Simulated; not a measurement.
# C6O2Cl2, a composed functional: a self-consistent calculation at fixed positions

Program: an electronic-structure code (development build), plane waves with its own PAW datasets. The cell is a known structure type with other elements put in, at an estimated volume. It was generated, and needn't be a real material.

## Input

Lengths are in Å, energies in eV and positions fractional. Keys for the starting density, mixing and convergence are left out.

```yaml
crystal:
  lattice:
    - [4.964537, 0.0, 0.0]
    - [0.0, 6.015324, 0.0]
    - [-0.604027, 0.0, 6.014398]
  atoms:
    - { symbol: C, position: [0.0347, 0.25, 0.7405] }
    - { symbol: C, position: [0.9653, 0.75, 0.2595] }
    - { symbol: C, position: [0.8902, 0.25, 0.8805] }
    - { symbol: C, position: [0.1098, 0.75, 0.1195] }
    - { symbol: C, position: [0.7189, 0.25, 0.039] }
    - { symbol: C, position: [0.2811, 0.75, 0.961] }
    - { symbol: O, position: [0.5766, 0.25, 0.1721] }
    - { symbol: O, position: [0.4234, 0.75, 0.8279] }
    - { symbol: Cl, position: [0.24708, 0.25, 0.52785] }
    - { symbol: Cl, position: [0.75292, 0.75, 0.47215] }
kpoints:
  mp_grid: { grid: [4, 3, 3], shift: [0.0, 0.5, 0.5] }
magnetization:
  spin_polarized: false
scf:
  occupations: { method: fermi_dirac, width: 0.0499 }
  lower_state_search: "off"
hamiltonian:
  pseudopotentials: { kind: paw }
  xc: { exchange: r2scan, correlation: pbe }
basis:
  ecutwfc: 500
```

## Result

- Free energy: -4802.0025 eV per cell, -480.2003 eV per atom (its zero depends on the PAW datasets)
- Energy extrapolated to zero smearing: -4801.9635 eV per cell
- Valence electrons: 50
- k-points at the start of the run: 14
- Spin: not polarised

Electrons near each atom are the smooth valence density's integral over a sphere (radii in Å: C 1.06, O 0.95, Cl 1.28). The spheres may overlap, only waves up to 11 Å⁻¹ are summed, and the values aren't ionic charges.

| Atom | Electrons |
|---|---|
| C 1 | 4.52 |
| C 2 | 4.52 |
| C 3 | 4.94 |
| C 4 | 4.94 |
| C 5 | 5.42 |
| C 6 | 5.42 |
| O 7 | 6.10 |
| O 8 | 6.10 |
| Cl 9 | 6.29 |
| Cl 10 | 6.29 |

Long-wave Fourier components of the smooth valence density, as the integral over the cell of the density times exp(-iG·r), in electrons:

| h k l | d, Å | Re | Im |
|---|---|---|---|
| 0 0 1 | 6.014 | 4.95 | 0.00 |
| 1 0 0 | 4.940 | 0.87 | 0.00 |
| 0 1 1 | 4.253 | 1.37 | 0.00 |
| 0 1 -1 | 4.253 | -1.37 | 0.00 |
| 1 0 -1 | 4.019 | -7.84 | 0.00 |
| 1 1 0 | 3.817 | 3.38 | 0.00 |
| 1 -1 0 | 3.817 | -3.38 | 0.00 |
| 1 0 1 | 3.643 | 3.07 | 0.00 |
| 1 1 -1 | 3.342 | 1.48 | 0.00 |
| 1 -1 -1 | 3.342 | -1.48 | 0.00 |
| 1 1 1 | 3.116 | 29.9 | 0.00 |
| 1 -1 1 | 3.116 | -29.9 | 0.00 |
| 0 2 0 | 3.008 | -28.9 | 0.00 |
| 0 0 2 | 3.007 | 1.08 | 0.00 |

This state isn't known to be the ground state.
